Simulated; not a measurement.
# Li4Mn4O8, r2SCAN: a self-consistent calculation at fixed positions

Program: an electronic-structure code (development build), plane waves with its own PAW datasets. The cell matches entry 1513963 of the Crystallography Open Database, at 1.016 times its volume per atom.

## Input

Lengths are in Å, energies in eV and positions fractional. Keys for the starting density, mixing and convergence are left out.

```yaml
crystal:
  lattice:
    - [-2.8397904, 2.8397904, 4.6448646]
    - [2.8397904, -2.8397904, 4.6448646]
    - [2.8397904, 2.8397904, -4.6448646]
  atoms:
    - { symbol: Li, position: [0.5, 0.5, 0.0] }
    - { symbol: Li, position: [0.5, 0.0, 0.0] }
    - { symbol: Li, position: [0.0, 0.5, 0.5] }
    - { symbol: Li, position: [0.5, 0.5, 0.5] }
    - { symbol: Mn, position: [0.0, 0.0, 0.0] }
    - { symbol: Mn, position: [0.0, 0.5, 0.0] }
    - { symbol: Mn, position: [0.5, 0.0, 0.5] }
    - { symbol: Mn, position: [0.0, 0.0, 0.5] }
    - { symbol: O, position: [0.769, 0.252, 0.517] }
    - { symbol: O, position: [0.252, 0.235, 0.483] }
    - { symbol: O, position: [0.235, 0.252, 0.983] }
    - { symbol: O, position: [0.252, 0.769, 0.017] }
    - { symbol: O, position: [0.231, 0.748, 0.483] }
    - { symbol: O, position: [0.748, 0.231, 0.983] }
    - { symbol: O, position: [0.765, 0.748, 0.017] }
    - { symbol: O, position: [0.748, 0.765, 0.517] }
kpoints:
  mp_grid: { grid: [4, 4, 5], shift: [0.5, 0.5, 0.5] }
magnetization:
  spin_polarized: false
scf:
  occupations: { method: fermi_dirac }
  lower_state_search: "off"
hamiltonian:
  pseudopotentials: { kind: paw }
  xc: r2scan
basis:
  ecutwfc: 500
```

## Result

- Free energy: -20989.1770 eV per cell, -1311.8236 eV per atom (its zero depends on the PAW datasets)
- Energy extrapolated to zero smearing: -20988.8277 eV per cell
- Valence electrons: 120
- k-points at the start of the run: 26
- Spin: not polarised

Electrons near each atom are the smooth valence density's integral over a sphere (radii in Å: Li 1.40, Mn 1.40, O 0.95). The spheres may overlap, only waves up to 11 Å⁻¹ are summed, and the values aren't ionic charges.

| Atom | Electrons |
|---|---|
| Li 1 | 3.24 |
| Li 2 | 3.24 |
| Li 3 | 3.24 |
| Li 4 | 3.24 |
| Mn 5 | 15.10 |
| Mn 6 | 15.10 |
| Mn 7 | 15.10 |
| Mn 8 | 15.10 |
| O 9 | 5.71 |
| O 10 | 5.71 |
| O 11 | 5.71 |
| O 12 | 5.71 |
| O 13 | 5.71 |
| O 14 | 5.71 |
| O 15 | 5.71 |
| O 16 | 5.71 |

Long-wave Fourier components of the smooth valence density, as its integral over the cell times exp(-iG·r), in electrons:

| h k l | d, Å | Re | Im |
|---|---|---|---|
| 0 1 0 | 4.846 | 22.6 | 0.00 |
| 0 1 -1 | 4.846 | -22.6 | 0.00 |
| 1 0 0 | 4.846 | 22.6 | 0.00 |
| 1 0 -1 | 4.846 | 22.6 | 0.00 |
| 0 2 -1 | 3.038 | 0.09 | 0.00 |
| 1 1 0 | 3.038 | -0.09 | 0.00 |
| 1 1 -2 | 3.038 | 0.09 | 0.00 |
| 2 0 -1 | 3.038 | -0.09 | 0.00 |
| 1 -1 1 | 2.840 | -0.40 | 0.00 |
| 1 -1 -1 | 2.840 | 0.40 | 0.00 |
| 1 2 -2 | 2.719 | 18.2 | 0.00 |
| 1 2 -1 | 2.719 | 18.2 | 0.00 |
| 2 1 -2 | 2.719 | 18.2 | 0.00 |
| 2 1 -1 | 2.719 | -18.2 | 0.00 |

This state isn't known to be the ground state.
